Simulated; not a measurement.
# In3W, HSE06: a self-consistent calculation at fixed positions

Program: an electronic-structure code (development build), plane waves with its own PAW datasets. The cell is a known structure type with other elements put in, at an estimated volume. It was generated, and needn't be a real material.

## Input

Lengths are in Å, energies in eV and positions fractional. Keys for the starting density, mixing and convergence are left out.

```yaml
crystal:
  lattice:
    - [4.449912, 0.0, 0.0]
    - [0.0, 4.449912, 0.0]
    - [0.0, 0.0, 4.449912]
  atoms:
    - { symbol: In, position: [0.0, 0.5, 0.5] }
    - { symbol: In, position: [0.5, 0.0, 0.5] }
    - { symbol: In, position: [0.5, 0.5, 0.0] }
    - { symbol: W, position: [0.0, 0.0, 0.0] }
kpoints:
  mp_grid: { grid: [3, 3, 3], shift: [0, 0, 0] }
magnetization:
  spin_polarized: false
scf:
  occupations: { method: fermi_dirac }
hamiltonian:
  pseudopotentials: { kind: paw }
  xc: hse06
basis:
  ecutwfc: 420
```

## Result

The hybrid ran on the mesh above. Its free energy and density were then corrected to a 4×4×4 mesh, by adding the change that a PBE run showed between the two meshes.

- Free energy: -27187.6543 eV per cell, -6796.9136 eV per atom (its zero depends on the PAW datasets)
- Valence electrons: 53
- k-points at the start of the run: 4
- Spin: not polarised

Electrons near each atom are the smooth valence density's integral over a sphere (radii in Å: In 1.40, W 1.40). The spheres may overlap, only waves up to 11 Å⁻¹ are summed, and the values aren't ionic charges.

| Atom | Electrons |
|---|---|
| In 1 | 11.45 |
| In 2 | 11.45 |
| In 3 | 11.45 |
| W 4 | 12.08 |

Long-wave Fourier components of the smooth valence density, as its integral over the cell times exp(-iG·r), in electrons:

| h k l | d, Å | Re | Im |
|---|---|---|---|
| 0 0 1 | 4.450 | 0.42 | 0.00 |
| 0 1 0 | 4.450 | 0.42 | 0.00 |
| 1 0 0 | 4.450 | 0.42 | 0.00 |
| 0 1 1 | 3.147 | -0.25 | 0.00 |
| 0 1 -1 | 3.147 | -0.25 | 0.00 |
| 1 0 1 | 3.147 | -0.25 | 0.00 |
| 1 0 -1 | 3.147 | -0.25 | 0.00 |
| 1 1 0 | 3.147 | -0.25 | 0.00 |
| 1 -1 0 | 3.147 | -0.25 | 0.00 |
| 1 1 1 | 2.569 | 25.3 | 0.00 |
| 1 1 -1 | 2.569 | 25.3 | 0.00 |
| 1 -1 1 | 2.569 | 25.3 | 0.00 |
| 1 -1 -1 | 2.569 | 25.3 | 0.00 |
| 0 0 2 | 2.225 | 21.1 | 0.00 |

This state isn't known to be the ground state.
